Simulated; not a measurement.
# ZnSi, HSE06: a self-consistent calculation at fixed positions

Program: an electronic-structure code (development build), plane waves with its own PAW datasets. The system is an isolated atom, molecule or cluster in a periodic box.

## Input

Lengths are in Å, energies in eV and positions fractional. Keys for the starting density, mixing and convergence are left out.

```yaml
crystal:
  lattice:
    - [10.137293, 0.0, 0.0]
    - [0.0, 10.137293, 0.0]
    - [0.0, 0.0, 10.137293]
  atoms:
    - { symbol: Zn, position: [0.5, 0.5, 0.390724794], spin: 2.0 }
    - { symbol: Si, position: [0.5, 0.5, 0.609275206], spin: 2.0 }
kpoints:
  mp_grid: { grid: [1, 1, 1], shift: [0, 0, 0] }
magnetization:
  spin_polarized: true
scf:
  occupations: { method: fermi_dirac }
hamiltonian:
  pseudopotentials: { kind: paw }
  xc: hse06
basis:
  ecutwfc: 420
```

## Result

- Free energy: -3950.3700 eV per cell, -1975.1850 eV per atom (its zero depends on the PAW datasets)
- Energy extrapolated to zero smearing: -3950.3699 eV per cell
- Valence electrons: 16
- k-points at the start of the run: 1
- Spin: collinear
- Total spin moment of the cell: about 2.0 μB

Electrons near each atom are the smooth valence density's integral over a sphere (radii in Å: Zn 1.40, Si 1.40). The spheres may overlap, only waves up to 11 Å⁻¹ are summed, and the values aren't ionic charges. The spin moments are the program's own, from other spheres that don't overlap.

| Atom | Electrons | Spin moment, μB |
|---|---|---|
| Zn 1 | 11.02 | 0.02 |
| Si 2 | 2.86 | 0.42 |

Long-wave Fourier components of the smooth valence density, as its integral over the cell times exp(-iG·r), in electrons:

| h k l | d, Å | Re | Im |
|---|---|---|---|
| 0 0 1 | 10.137 | -11.8 | -4.81 |
| 0 1 0 | 10.137 | -15.0 | 0.00 |
| 1 0 0 | 10.137 | -15.0 | 0.00 |
| 0 1 1 | 7.168 | 11.1 | 4.85 |
| 0 1 -1 | 7.168 | 11.1 | -4.85 |
| 1 0 1 | 7.168 | 11.1 | 4.85 |
| 1 0 -1 | 7.168 | 11.1 | -4.85 |
| 1 1 0 | 7.168 | 14.2 | 0.00 |
| 1 -1 0 | 7.168 | 14.2 | 0.00 |
| 1 1 1 | 5.853 | -10.5 | -4.88 |
| 1 1 -1 | 5.853 | -10.5 | 4.88 |
| 1 -1 1 | 5.853 | -10.5 | -4.88 |
| 1 -1 -1 | 5.853 | -10.5 | 4.88 |
| 0 0 2 | 5.069 | 2.77 | 7.53 |

This state isn't known to be the ground state.
